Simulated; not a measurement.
# Br6C2H2, PBE: a self-consistent calculation at fixed positions

Program: an electronic-structure code (development build), plane waves with its own PAW datasets. The cell is strained, with displaced atoms. It was generated, and needn't be a real material.

## Input

Lengths are in Å, energies in eV and positions fractional. Keys for the starting density, mixing and convergence are left out.

```yaml
crystal:
  lattice:
    - [3.121879, 5.807591, -0.071315]
    - [-3.099669, 5.794768, -0.050159]
    - [-0.024376, -0.080805, 7.149087]
  atoms:
    - { symbol: Br, position: [0.705817, 0.922318, 0.005385] }
    - { symbol: Br, position: [0.052666, 0.635732, 0.496686] }
    - { symbol: Br, position: [0.363234, 0.699351, 0.016236] }
    - { symbol: Br, position: [0.313726, 0.055161, 0.491478] }
    - { symbol: Br, position: [0.939389, 0.351279, 0.994455] }
    - { symbol: Br, position: [0.622494, 0.305609, 0.492718] }
    - { symbol: C, position: [0.660174, 0.679925, 0.084209] }
    - { symbol: C, position: [0.347364, 0.311435, 0.585125] }
    - { symbol: H, position: [0.670019, 0.663704, 0.23191] }
    - { symbol: H, position: [0.329852, 0.325562, 0.738425] }
kpoints:
  mp_grid: { grid: [4, 4, 3], shift: [0.0, 0.5, 0.5] }
magnetization:
  spin_polarized: false
scf:
  occupations: { method: cold, width: 0.137 }
  lower_state_search: "off"
hamiltonian:
  pseudopotentials: { kind: paw }
  xc: pbe
basis:
  ecutwfc: 420
```

## Result

- Free energy: -17231.8525 eV per cell, -1723.1853 eV per atom (its zero depends on the PAW datasets)
- Energy extrapolated to zero smearing: -17231.8525 eV per cell
- Valence electrons: 52
- k-points at the start of the run: 24
- Spin: not polarised

Electrons near each atom are the smooth valence density's integral over a sphere (radii in Å: Br 1.40, C 1.06, H 0.66). The spheres may overlap, only waves up to 11 Å⁻¹ are summed, and the values aren't ionic charges.

| Atom | Electrons |
|---|---|
| Br 1 | 6.22 |
| Br 2 | 6.09 |
| Br 3 | 6.16 |
| Br 4 | 6.17 |
| Br 5 | 6.10 |
| Br 6 | 6.17 |
| C 7 | 4.08 |
| C 8 | 3.98 |
| H 9 | 0.91 |
| H 10 | 0.85 |

Long-wave Fourier components of the smooth valence density, as its integral over the cell times exp(-iG·r), in electrons:

| h k l | d, Å | Re | Im |
|---|---|---|---|
| 0 0 1 | 7.148 | 0.01 | -1.29 |
| 1 1 0 | 5.800 | -5.49 | -0.07 |
| 1 0 0 | 5.492 | -5.23 | 0.21 |
| 0 1 0 | 5.474 | -3.94 | 0.39 |
| 1 1 -1 | 4.553 | 4.31 | -10.1 |
| 1 1 1 | 4.457 | -3.04 | -10.7 |
| 1 0 -1 | 4.389 | -2.54 | 8.92 |
| 0 1 -1 | 4.355 | -4.39 | 9.89 |
| 0 1 1 | 4.337 | 4.38 | 9.72 |
| 1 0 1 | 4.321 | 4.11 | 9.99 |
| 0 0 2 | 3.574 | 22.7 | -4.96 |
| 2 1 0 | 3.290 | -2.82 | -0.37 |
| 1 2 0 | 3.278 | -2.99 | -0.62 |
| 1 -1 0 | 3.111 | -1.80 | -0.42 |

This state isn't known to be the ground state.
